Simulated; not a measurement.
# H3MgSr, r2SCAN: a self-consistent calculation at fixed positions

Program: an electronic-structure code (development build), plane waves with its own PAW datasets. The cell is a known structure type with other elements put in, at an estimated volume. It was generated, and needn't be a real material.

## Input

Lengths are in Å, energies in eV and positions fractional. Keys for the starting density, mixing and convergence are left out.

```yaml
crystal:
  lattice:
    - [3.906289, 0.0, 0.0]
    - [0.0, 3.906289, 0.0]
    - [0.0, 0.0, 3.906289]
  atoms:
    - { symbol: H, position: [0.0, 0.5, 0.5] }
    - { symbol: H, position: [0.5, 0.0, 0.5] }
    - { symbol: H, position: [0.5, 0.5, 0.0] }
    - { symbol: Mg, position: [0.5, 0.5, 0.5] }
    - { symbol: Sr, position: [0.0, 0.0, 0.0] }
kpoints:
  mp_grid: { grid: [5, 5, 5], shift: [0.5, 0.5, 0.5] }
magnetization:
  spin_polarized: false
scf:
  occupations: { method: cold, width: 0.1793 }
  lower_state_search: "off"
hamiltonian:
  pseudopotentials: { kind: paw }
  xc: r2scan
basis:
  ecutwfc: 500
```

## Result

- Free energy: -5530.4417 eV per cell, -1106.0883 eV per atom (its zero depends on the PAW datasets)
- Energy extrapolated to zero smearing: -5530.4383 eV per cell
- Valence electrons: 23
- k-points at the start of the run: 10
- Spin: not polarised

Electrons near each atom are the smooth valence density's integral over a sphere (radii in Å: H 0.66, Mg 1.40, Sr 1.40). The spheres may overlap, only waves up to 11 Å⁻¹ are summed, and the values aren't ionic charges.

| Atom | Electrons |
|---|---|
| H 1 | 0.67 |
| H 2 | 0.67 |
| H 3 | 0.67 |
| Mg 4 | 9.21 |
| Sr 5 | 8.10 |

Long-wave Fourier components of the smooth valence density, as its integral over the cell times exp(-iG·r), in electrons:

| h k l | d, Å | Re | Im |
|---|---|---|---|
| 0 0 1 | 3.906 | -2.72 | 0.00 |
| 0 1 0 | 3.906 | -2.72 | 0.00 |
| 1 0 0 | 3.906 | -2.72 | 0.00 |
| 0 1 1 | 2.762 | 10.3 | 0.00 |
| 0 1 -1 | 2.762 | 10.3 | 0.00 |
| 1 0 1 | 2.762 | 10.3 | 0.00 |
| 1 0 -1 | 2.762 | 10.3 | 0.00 |
| 1 1 0 | 2.762 | 10.3 | 0.00 |
| 1 -1 0 | 2.762 | 10.3 | 0.00 |
| 1 1 1 | 2.255 | -1.44 | 0.00 |
| 1 1 -1 | 2.255 | -1.44 | 0.00 |
| 1 -1 1 | 2.255 | -1.44 | 0.00 |
| 1 -1 -1 | 2.255 | -1.44 | 0.00 |
| 0 0 2 | 1.953 | 9.30 | 0.00 |

This state isn't known to be the ground state.
